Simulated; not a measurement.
# Se2Sc2, LC-ωPBE: a self-consistent calculation at fixed positions

Program: an electronic-structure code (development build), plane waves with its own PAW datasets. The cell is strained, with displaced atoms. It was generated, and needn't be a real material.

## Input

Lengths are in Å, energies in eV and positions fractional. Keys for the starting density, mixing and convergence are left out.

```yaml
crystal:
  lattice:
    - [-2.643428, -0.012359, 2.642886]
    - [2.623717, 0.046214, 2.623175]
    - [0.058574, 5.408786, 0.033855]
  atoms:
    - { symbol: Se, position: [0.006111, 0.049319, 0.488953] }
    - { symbol: Se, position: [0.518021, 0.578345, 0.982673] }
    - { symbol: Sc, position: [0.96267, 0.030972, 0.023198] }
    - { symbol: Sc, position: [0.532024, 0.494937, 0.492246] }
kpoints:
  mp_grid: { grid: [3, 3, 2], shift: [0, 0, 0] }
magnetization:
  spin_polarized: false
scf:
  occupations: { method: fermi_dirac, width: 0.0753 }
hamiltonian:
  pseudopotentials: { kind: paw }
  xc: lc_wpbe
basis:
  ecutwfc: 420
```

## Result

The hybrid ran on the mesh above. Its free energy and density were then corrected to a 5×5×4 mesh, by adding the change that a PBE run showed between the two meshes.

- Free energy: -15218.0794 eV per cell, -3804.5198 eV per atom (its zero depends on the PAW datasets)
- Valence electrons: 54
- k-points at the start of the run: 10
- Spin: not polarised

Electrons near each atom are the smooth valence density's integral over a sphere (radii in Å: Se 1.40, Sc 1.40). The spheres may overlap, only waves up to 11 Å⁻¹ are summed, and the values aren't ionic charges.

| Atom | Electrons |
|---|---|
| Se 1 | 15.48 |
| Se 2 | 15.46 |
| Sc 3 | 9.72 |
| Sc 4 | 9.69 |

Long-wave Fourier components of the smooth valence density, as the integral over the cell of the density times exp(-iG·r), in electrons:

| h k l | d, Å | Re | Im |
|---|---|---|---|
| 0 0 1 | 5.407 | -0.13 | -1.20 |
| 1 0 0 | 3.738 | 0.02 | 4.19 |
| 0 1 0 | 3.709 | 0.76 | 0.37 |
| 0 1 1 | 3.094 | -8.70 | 5.24 |
| 1 0 -1 | 3.084 | -9.76 | 4.51 |
| 1 0 1 | 3.066 | -9.53 | -0.71 |
| 0 1 -1 | 3.024 | -6.59 | 9.96 |
| 0 0 2 | 2.704 | 31.1 | 2.48 |
| 1 -1 0 | 2.633 | 29.2 | 7.34 |
| 1 1 0 | 2.633 | 28.6 | -9.73 |
| 1 -1 -1 | 2.388 | -0.70 | 4.77 |
| 1 1 1 | 2.379 | -0.77 | -1.78 |
| 1 1 -1 | 2.355 | -1.41 | -0.23 |
| 1 -1 1 | 2.347 | -0.65 | 3.48 |

This state isn't known to be the ground state.
